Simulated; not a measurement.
# Ni4Si2O8, PBE +U: a self-consistent calculation at fixed positions

Program: an electronic-structure code (development build), plane waves with its own PAW datasets. The cell matches entry 9005829 of the Crystallography Open Database, at 0.963 times its volume per atom.

## Input

Lengths are in Å, energies in eV and positions fractional. Keys for the starting density, mixing and convergence are left out.

```yaml
crystal:
  lattice:
    - [0.0, 3.9937454, 3.9937454]
    - [3.9937454, 0.0, 3.9937454]
    - [3.9937454, 3.9937454, 0.0]
  atoms:
    - { symbol: Ni, position: [0.625, 0.625, 0.625] }
    - { symbol: Ni, position: [0.125, 0.625, 0.625] }
    - { symbol: Ni, position: [0.625, 0.625, 0.125] }
    - { symbol: Ni, position: [0.625, 0.125, 0.625] }
    - { symbol: Si, position: [0.0, 0.0, 0.0] }
    - { symbol: Si, position: [0.25, 0.25, 0.25] }
    - { symbol: O, position: [0.368, 0.368, 0.368] }
    - { symbol: O, position: [0.354, 0.882, 0.882] }
    - { symbol: O, position: [0.368, 0.368, 0.896] }
    - { symbol: O, position: [0.882, 0.354, 0.882] }
    - { symbol: O, position: [0.896, 0.368, 0.368] }
    - { symbol: O, position: [0.882, 0.882, 0.882] }
    - { symbol: O, position: [0.368, 0.896, 0.368] }
    - { symbol: O, position: [0.882, 0.882, 0.354] }
kpoints:
  mp_grid: { grid: [4, 4, 4], shift: [0.0, 0.0, 0.0] }
magnetization:
  spin_polarized: true
scf:
  occupations: { method: fermi_dirac, width: 0.0238 }
hamiltonian:
  pseudopotentials: { kind: paw }
  xc: pbe
  hubbard:
    projectors: all-electron-ortho-atomic
    sites: [{ species: Ni, l: d, u_eff: 1.24 }]
basis:
  ecutwfc: 420
```

## Result

- Free energy: -29169.9349 eV per cell, -2083.5668 eV per atom (its zero depends on the PAW datasets)
- Energy extrapolated to zero smearing: -29169.9349 eV per cell
- Valence electrons: 128
- k-points at the start of the run: 36 (the crystal's symmetry wasn't imposed)
- Spin: collinear
- Total spin moment of the cell: about 8.0 μB

Electrons near each atom are the smooth valence density's integral over a sphere (radii in Å: Ni 1.38, Si 1.40, O 0.95). The spheres may overlap, only waves up to 11 Å⁻¹ are summed, and the values aren't ionic charges. The spin moments are the program's own, from other spheres that don't overlap.

| Atom | Electrons | Spin moment, μB |
|---|---|---|
| Ni 1 | 17.78 | 1.59 |
| Ni 2 | 17.78 | 1.59 |
| Ni 3 | 17.78 | 1.59 |
| Ni 4 | 17.78 | 1.59 |
| Si 5 | 7.13 | 0.01 |
| Si 6 | 7.13 | 0.01 |
| O 7 | 5.88 | 0.15 |
| O 8 | 5.88 | 0.15 |
| O 9 | 5.88 | 0.15 |
| O 10 | 5.88 | 0.15 |
| O 11 | 5.88 | 0.15 |
| O 12 | 5.88 | 0.15 |
| O 13 | 5.88 | 0.15 |
| O 14 | 5.88 | 0.15 |

Long-wave Fourier components of the smooth valence density, as its integral over the cell times exp(-iG·r), in electrons:

| h k l | d, Å | Re | Im |
|---|---|---|---|
| 0 0 1 | 4.612 | -18.0 | 18.0 |
| 0 1 0 | 4.612 | -18.0 | 18.0 |
| 1 0 0 | 4.612 | -18.0 | 18.0 |
| 1 1 1 | 4.612 | -18.0 | -18.0 |
| 0 1 -1 | 2.824 | 1.75 | 0.00 |
| 1 0 -1 | 2.824 | 1.75 | 0.00 |
| 1 1 2 | 2.824 | 1.75 | 0.00 |
| 1 2 1 | 2.824 | 1.75 | 0.00 |
| 1 -1 0 | 2.824 | 1.75 | 0.00 |
| 2 1 1 | 2.824 | 1.75 | 0.00 |
| 0 1 2 | 2.408 | 17.9 | 17.9 |
| 0 2 1 | 2.408 | 17.9 | 17.9 |
| 1 0 2 | 2.408 | 17.9 | 17.9 |
| 1 1 -1 | 2.408 | 17.9 | -17.9 |

This state isn't known to be the ground state.
